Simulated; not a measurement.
# Sc6Os2C8, PBE: a self-consistent calculation at fixed positions

Program: an electronic-structure code (development build), plane waves with its own PAW datasets. The cell is a slab in vacuum. It was generated, and needn't be a real material.

## Input

Lengths are in Å, energies in eV and positions fractional. Keys for the starting density, mixing and convergence are left out.

```yaml
crystal:
  lattice:
    - [6.457451, 0.0, 0.0]
    - [-1.474292, 6.514704, 0.0]
    - [0.0, 0.0, 16.990045]
  atoms:
    - { symbol: Sc, position: [0.968724, 0.938034, 0.031185] }
    - { symbol: Sc, position: [0.50057, 0.954255, 0.036982] }
    - { symbol: Sc, position: [0.014912, 0.182213, 0.225205] }
    - { symbol: Sc, position: [0.85245, 0.525713, 0.131045] }
    - { symbol: Sc, position: [0.536067, 0.212453, 0.221409] }
    - { symbol: Sc, position: [0.370782, 0.487341, 0.123357] }
    - { symbol: Os, position: [0.217261, 0.836949, 0.171883] }
    - { symbol: Os, position: [0.671134, 0.847324, 0.169682] }
    - { symbol: C, position: [0.251721, 0.131213, 0.118306] }
    - { symbol: C, position: [0.660056, 0.701339, 0.055107] }
    - { symbol: C, position: [0.635336, 0.567603, 0.214885] }
    - { symbol: C, position: [0.299627, 0.203257, 0.019848] }
    - { symbol: C, position: [0.196962, 0.676428, 0.053166] }
    - { symbol: C, position: [0.755357, 0.154877, 0.117806] }
    - { symbol: C, position: [0.790158, 0.207358, 0.036392] }
    - { symbol: C, position: [0.102508, 0.532381, 0.232339] }
kpoints:
  mp_grid: { grid: [3, 3, 1], shift: [0.0, 0.5, 0.0] }
magnetization:
  spin_polarized: false
scf:
  occupations: { method: fermi_dirac }
  lower_state_search: "off"
hamiltonian:
  pseudopotentials: { kind: paw }
  xc: pbe
basis:
  ecutwfc: 420
```

## Result

- Free energy: -37579.0397 eV per cell, -2348.6900 eV per atom (its zero depends on the PAW datasets)
- Energy extrapolated to zero smearing: -37578.8115 eV per cell
- Valence electrons: 130
- k-points at the start of the run: 5
- Spin: not polarised

Electrons near each atom are the smooth valence density's integral over a sphere (radii in Å: Sc 1.40, Os 1.40, C 1.06). The spheres may overlap, only waves up to 11 Å⁻¹ are summed, and the values aren't ionic charges.

| Atom | Electrons |
|---|---|
| Sc 1 | 9.61 |
| Sc 2 | 9.94 |
| Sc 3 | 9.58 |
| Sc 4 | 9.98 |
| Sc 5 | 9.65 |
| Sc 6 | 9.89 |
| Os 7 | 14.77 |
| Os 8 | 15.07 |
| C 9 | 3.75 |
| C 10 | 3.67 |
| C 11 | 3.76 |
| C 12 | 3.42 |
| C 13 | 3.46 |
| C 14 | 4.12 |
| C 15 | 3.86 |
| C 16 | 3.41 |

Long-wave Fourier components of the smooth valence density, as its integral over the cell times exp(-iG·r), in electrons:

| h k l | d, Å | Re | Im |
|---|---|---|---|
| 0 0 1 | 16.990 | 76.9 | -85.8 |
| 0 0 2 | 8.495 | -10.8 | -77.3 |
| 0 1 0 | 6.515 | 16.8 | 9.34 |
| 1 0 0 | 6.298 | -5.05 | 2.61 |
| 0 1 1 | 6.083 | 18.5 | 4.81 |
| 0 1 -1 | 6.083 | 8.98 | 15.5 |
| 1 0 1 | 5.905 | -2.24 | 5.10 |
| 1 0 -1 | 5.905 | -5.80 | -1.59 |
| 0 0 3 | 5.663 | -32.4 | -14.1 |
| 0 1 2 | 5.170 | 21.6 | 0.29 |
| 0 1 -2 | 5.170 | -4.61 | 9.88 |
| 1 -1 0 | 5.129 | -1.13 | 2.30 |
| 1 0 2 | 5.059 | 1.66 | 5.44 |
| 1 0 -2 | 5.059 | -2.40 | -5.36 |

This state isn't known to be the ground state.
